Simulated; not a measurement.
# Se4Cu2Al2, PBE: a self-consistent calculation at fixed positions

Program: an electronic-structure code (development build), plane waves with its own PAW datasets. The cell is strained, with displaced atoms. It was generated, and needn't be a real material.

## Input

Lengths are in Å, energies in eV and positions fractional. Keys for the starting density, mixing and convergence are left out.

```yaml
crystal:
  lattice:
    - [0.002889, 5.700114, -0.062507]
    - [5.625295, 0.002889, -0.016544]
    - [2.830177, 2.912272, -5.469314]
  atoms:
    - { symbol: Se, position: [0.368479, 0.377956, 0.758452] }
    - { symbol: Se, position: [0.624337, 0.129961, 0.237311] }
    - { symbol: Se, position: [0.880829, 0.851532, 0.749667] }
    - { symbol: Se, position: [0.139648, 0.623354, 0.242552] }
    - { symbol: Cu, position: [0.001385, 0.002562, 0.004579], spin: 1, spin_axis: [0.39644, -0.19148, -0.89787] }
    - { symbol: Cu, position: [0.744343, 0.250149, 0.502214], spin: 1, spin_axis: [-0.77911, -0.35693, 0.51535] }
    - { symbol: Al, position: [0.491579, 0.515026, 0.984625] }
    - { symbol: Al, position: [0.232045, 0.750367, 0.50417] }
kpoints:
  mp_grid: { grid: [4, 4, 4], shift: [0.5, 0.0, 0.0] }
magnetization:
  noncollinear: true
  spin_orbit: false
scf:
  occupations: { method: gaussian, width: 0.0239 }
hamiltonian:
  pseudopotentials: { kind: paw }
  xc: pbe
basis:
  ecutwfc: 420
```

## Result

- Free energy: -36206.2524 eV per cell, -4525.7816 eV per atom (its zero depends on the PAW datasets)
- Energy extrapolated to zero smearing: -36206.2524 eV per cell
- Valence electrons: 108
- k-points at the start of the run: 32
- Spin: spinor wavefunctions, with every site's spin moment under 0.01 μB

Electrons near each atom are the smooth valence density's integral over a sphere (radii in Å: Se 1.40, Cu 1.40, Al 1.40). The spheres may overlap, only waves up to 11 Å⁻¹ are summed, and the values aren't ionic charges.

| Atom | Electrons |
|---|---|
| Se 1 | 15.23 |
| Se 2 | 15.16 |
| Se 3 | 15.27 |
| Se 4 | 15.23 |
| Cu 5 | 18.56 |
| Cu 6 | 18.45 |
| Al 7 | 2.38 |
| Al 8 | 2.30 |

Long-wave Fourier components of the smooth valence density, as the integral over the cell of the density times exp(-iG·r), in electrons:

| h k l | d, Å | Re | Im |
|---|---|---|---|
| 0 0 1 | 5.429 | 2.48 | -0.04 |
| 1 0 1 | 5.093 | 14.7 | -15.0 |
| 0 1 1 | 5.007 | 13.6 | 12.6 |
| 1 0 0 | 5.001 | 14.9 | 13.7 |
| 0 1 0 | 4.983 | 13.4 | -14.6 |
| 1 1 1 | 4.005 | 0.04 | -2.04 |
| 1 -1 0 | 4.002 | -0.15 | -1.17 |
| 1 1 2 | 3.254 | 33.4 | -46.7 |
| 1 -1 1 | 3.239 | 32.6 | 45.7 |
| 1 -1 -1 | 3.204 | 28.1 | -43.6 |
| 1 1 0 | 3.193 | 30.8 | 45.4 |
| 1 0 2 | 3.086 | 15.6 | 14.3 |
| 0 1 2 | 3.052 | 15.9 | -17.7 |
| 0 1 -1 | 3.035 | 15.3 | 14.8 |

This state isn't known to be the ground state.
